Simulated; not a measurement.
# Cr4O4S4, revPBE +U: a self-consistent calculation at fixed positions

Program: an electronic-structure code (development build), plane waves with its own PAW datasets. The cell is a known structure type with other elements put in, at an estimated volume. It was generated, and needn't be a real material.

## Input

Lengths are in Å, energies in eV and positions fractional. Keys for the starting density, mixing and convergence are left out.

```yaml
crystal:
  lattice:
    - [5.43881174, 0.0, 0.0]
    - [0.0, 5.43881174, 0.0]
    - [0.0, 0.0, 5.43881174]
  atoms:
    - { symbol: Cr, position: [0.307, 0.307, 0.307] }
    - { symbol: Cr, position: [0.193, 0.693, 0.807] }
    - { symbol: Cr, position: [0.807, 0.193, 0.693] }
    - { symbol: Cr, position: [0.693, 0.807, 0.193] }
    - { symbol: O, position: [0.928, 0.928, 0.928] }
    - { symbol: O, position: [0.572, 0.072, 0.428] }
    - { symbol: O, position: [0.428, 0.572, 0.072] }
    - { symbol: O, position: [0.072, 0.428, 0.572] }
    - { symbol: S, position: [0.572, 0.572, 0.572] }
    - { symbol: S, position: [0.928, 0.428, 0.072] }
    - { symbol: S, position: [0.072, 0.928, 0.428] }
    - { symbol: S, position: [0.428, 0.072, 0.928] }
kpoints:
  mp_grid: { grid: [4, 4, 4], shift: [0.0, 0.0, 0.0] }
magnetization:
  spin_polarized: false
scf:
  occupations: { method: gaussian, width: 0.0642 }
  lower_state_search: "off"
hamiltonian:
  pseudopotentials: { kind: paw }
  xc: revpbe
  hubbard:
    projectors: atomic
    sites:
      - { species: Cr, l: d, u_eff: 5.96 }
      - { species: O, l: p, u_eff: 4.78 }
basis:
  ecutwfc: 420
```

## Result

- Free energy: -19381.9944 eV per cell, -1615.1662 eV per atom (its zero depends on the PAW datasets)
- Energy extrapolated to zero smearing: -19381.9820 eV per cell
- Valence electrons: 104
- k-points at the start of the run: 11
- Spin: not polarised

Electrons near each atom are the smooth valence density's integral over a sphere (radii in Å: Cr 1.40, O 0.95, S 1.32). The spheres may overlap, only waves up to 11 Å⁻¹ are summed, and the values aren't ionic charges.

| Atom | Electrons |
|---|---|
| Cr 1 | 13.45 |
| Cr 2 | 13.45 |
| Cr 3 | 13.45 |
| Cr 4 | 13.45 |
| O 5 | 5.66 |
| O 6 | 5.66 |
| O 7 | 5.66 |
| O 8 | 5.66 |
| S 9 | 5.22 |
| S 10 | 5.22 |
| S 11 | 5.22 |
| S 12 | 5.22 |

Eigenvalues of the Hubbard occupation matrices (for one spin):

- Cr 1 3d: 0.35 0.40 0.40 0.82 0.82
- Cr 2 3d: 0.35 0.40 0.40 0.82 0.82
- Cr 3 3d: 0.35 0.40 0.40 0.82 0.82
- Cr 4 3d: 0.35 0.40 0.40 0.82 0.82
- O 5 2p: 0.89 0.90 0.90
- O 6 2p: 0.89 0.90 0.90
- O 7 2p: 0.89 0.90 0.90
- O 8 2p: 0.89 0.90 0.90

Long-wave Fourier components of the smooth valence density, as its integral over the cell times exp(-iG·r), in electrons:

| h k l | d, Å | Re | Im |
|---|---|---|---|
| 0 1 1 | 3.846 | 0.00 | 16.3 |
| 0 1 -1 | 3.846 | 0.00 | 16.3 |
| 1 0 1 | 3.846 | 0.00 | 16.3 |
| 1 0 -1 | 3.846 | 0.00 | -16.3 |
| 1 1 0 | 3.846 | 0.00 | 16.3 |
| 1 -1 0 | 3.846 | 0.00 | 16.3 |
| 1 1 1 | 3.140 | 3.57 | 28.8 |
| 1 1 -1 | 3.140 | 3.57 | -28.8 |
| 1 -1 1 | 3.140 | 3.57 | -28.8 |
| 1 -1 -1 | 3.140 | 3.57 | 28.8 |
| 0 0 2 | 2.719 | -10.5 | 0.00 |
| 0 2 0 | 2.719 | -10.5 | 0.00 |
| 2 0 0 | 2.719 | -10.5 | 0.00 |
| 0 1 2 | 2.432 | 0.00 | 7.91 |

A later search on this cell and these settings reached a state 73 meV per atom lower, so the state above isn't the ground state.
